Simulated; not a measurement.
# Bi2Cu3Er, a composed functional: a self-consistent calculation at fixed positions

Program: an electronic-structure code (development build), plane waves with its own PAW datasets. The cell is a known structure type with other elements put in, at an estimated volume. It was generated, and needn't be a real material.

## Input

Lengths are in Å, energies in eV and positions fractional. Keys for the starting density, mixing and convergence are left out.

```yaml
crystal:
  lattice:
    - [6.403504, 0.0, 0.0]
    - [3.201752, -5.551716, 0.0]
    - [0.07688, 0.0, -3.670348]
  atoms:
    - { symbol: Bi, position: [0.333, 0.334, 0.0] }
    - { symbol: Bi, position: [0.667, 0.666, 0.0] }
    - { symbol: Cu, position: [0.5, 0.5, 0.5] }
    - { symbol: Cu, position: [0.0, 0.5, 0.5] }
    - { symbol: Cu, position: [0.5, 0.0, 0.5] }
    - { symbol: Er, position: [0.0, 0.0, 0.0] }
kpoints:
  mp_grid: { grid: [3, 3, 5], shift: [0.0, 0.0, 0.0] }
magnetization:
  spin_polarized: false
scf:
  occupations: { method: fermi_dirac }
  lower_state_search: standard
hamiltonian:
  pseudopotentials: { kind: paw }
  xc: { exchange: r2scan, correlation: pbe }
basis:
  ecutwfc: 500
```

## Result

- Free energy: -56803.2507 eV per cell, -9467.2085 eV per atom (its zero depends on the PAW datasets)
- Energy extrapolated to zero smearing: -56803.0384 eV per cell
- Valence electrons: 109
- k-points at the start of the run: 16
- Spin: not polarised

Electrons near each atom are the smooth valence density's integral over a sphere (radii in Å: Bi 1.40, Cu 1.40, Er 1.40). The spheres may overlap, only waves up to 11 Å⁻¹ are summed, and the values aren't ionic charges.

| Atom | Electrons |
|---|---|
| Bi 1 | 13.11 |
| Bi 2 | 13.11 |
| Cu 3 | 18.66 |
| Cu 4 | 18.66 |
| Cu 5 | 18.65 |
| Er 6 | 19.87 |

Long-wave Fourier components of the smooth valence density, as its integral over the cell times exp(-iG·r), in electrons:

| h k l | d, Å | Re | Im |
|---|---|---|---|
| 0 1 0 | 5.552 | -10.8 | 0.00 |
| 1 0 0 | 5.546 | -10.6 | 0.00 |
| 1 1 0 | 5.546 | -10.6 | 0.00 |
| 0 0 1 | 3.670 | -12.1 | 0.00 |
| 1 2 0 | 3.204 | 16.9 | 0.00 |
| 1 -1 0 | 3.204 | 16.9 | 0.00 |
| 2 1 0 | 3.201 | 16.9 | 0.00 |
| 1 0 1 | 3.087 | 21.4 | 0.00 |
| 1 1 1 | 3.087 | 21.4 | 0.00 |
| 0 1 1 | 3.062 | 21.3 | 0.00 |
| 0 1 -1 | 3.062 | 21.3 | 0.00 |
| 1 0 -1 | 3.036 | 21.3 | 0.00 |
| 1 1 -1 | 3.036 | 21.3 | 0.00 |
| 0 2 0 | 2.776 | 48.8 | 0.00 |

This state isn't known to be the ground state.
